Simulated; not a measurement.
# La2O6MgGe, PBE: a self-consistent calculation at fixed positions

Program: an electronic-structure code (development build), plane waves with its own PAW datasets. The cell is a crystal's, with a point defect. It was generated, and needn't be a real material.

## Input

Lengths are in Å, energies in eV and positions fractional. Keys for the starting density, mixing and convergence are left out.

```yaml
crystal:
  lattice:
    - [2.820326, 1.509577, 4.524476]
    - [-2.900342, 1.734751, 4.493467]
    - [0.154999, -3.198482, 4.492552]
  atoms:
    - { symbol: La, position: [0.756857, 0.74217, 0.787742] }
    - { symbol: O, position: [0.494263, 0.505332, 0.487768] }
    - { symbol: Mg, position: [0.001331, 0.985206, 0.995447] }
    - { symbol: O, position: [0.677997, 0.269318, 0.813975] }
    - { symbol: O, position: [0.75804, 0.679549, 0.273454] }
    - { symbol: O, position: [0.234825, 0.785881, 0.715278] }
    - { symbol: O, position: [0.272705, 0.32317, 0.724691] }
    - { symbol: Ge, position: [0.712447, 0.203762, 0.383126] }
    - { symbol: O, position: [0.350652, 0.717339, 0.237797] }
    - { symbol: La, position: [0.266183, 0.241295, 0.251541] }
kpoints:
  mp_grid: { grid: [4, 4, 4], shift: [0.0, 0.5, 0.5] }
magnetization:
  spin_polarized: false
scf:
  occupations: { method: fermi_dirac }
  lower_state_search: "off"
hamiltonian:
  pseudopotentials: { kind: paw }
  xc: pbe
basis:
  ecutwfc: 420
```

## Result

- Free energy: -22117.8114 eV per cell, -2211.7811 eV per atom (its zero depends on the PAW datasets)
- Energy extrapolated to zero smearing: -22117.7603 eV per cell
- Valence electrons: 82
- k-points at the start of the run: 32
- Spin: not polarised

Electrons near each atom are the smooth valence density's integral over a sphere (radii in Å: La 1.40, O 0.95, Mg 1.40, Ge 1.40). The spheres may overlap, only waves up to 11 Å⁻¹ are summed, and the values aren't ionic charges.

| Atom | Electrons |
|---|---|
| La 1 | 8.36 |
| O 2 | 5.69 |
| Mg 3 | 9.75 |
| O 4 | 5.60 |
| O 5 | 5.60 |
| O 6 | 5.63 |
| O 7 | 5.62 |
| Ge 8 | 14.05 |
| O 9 | 5.59 |
| La 10 | 8.28 |

Long-wave Fourier components of the smooth valence density, as its integral over the cell times exp(-iG·r), in electrons:

| h k l | d, Å | Re | Im |
|---|---|---|---|
| 0 1 0 | 4.753 | 1.52 | -5.00 |
| 0 0 1 | 4.520 | -4.11 | -3.18 |
| 1 1 1 | 4.503 | -6.91 | -4.01 |
| 1 0 0 | 4.495 | -5.23 | 6.34 |
| 1 0 1 | 4.077 | 15.8 | -0.10 |
| 1 1 0 | 3.932 | 16.2 | 6.29 |
| 0 1 1 | 3.859 | 5.40 | 6.44 |
| 0 1 -1 | 2.896 | 10.8 | 6.31 |
| 1 -1 0 | 2.853 | 6.06 | -2.02 |
| 1 2 1 | 2.806 | 6.64 | 0.77 |
| 2 1 1 | 2.769 | 16.9 | 3.20 |
| 1 1 2 | 2.754 | 9.55 | 9.18 |
| 1 0 -1 | 2.705 | 6.34 | -6.22 |
| 1 -1 1 | 2.503 | 11.4 | 0.28 |

This state isn't known to be the ground state.
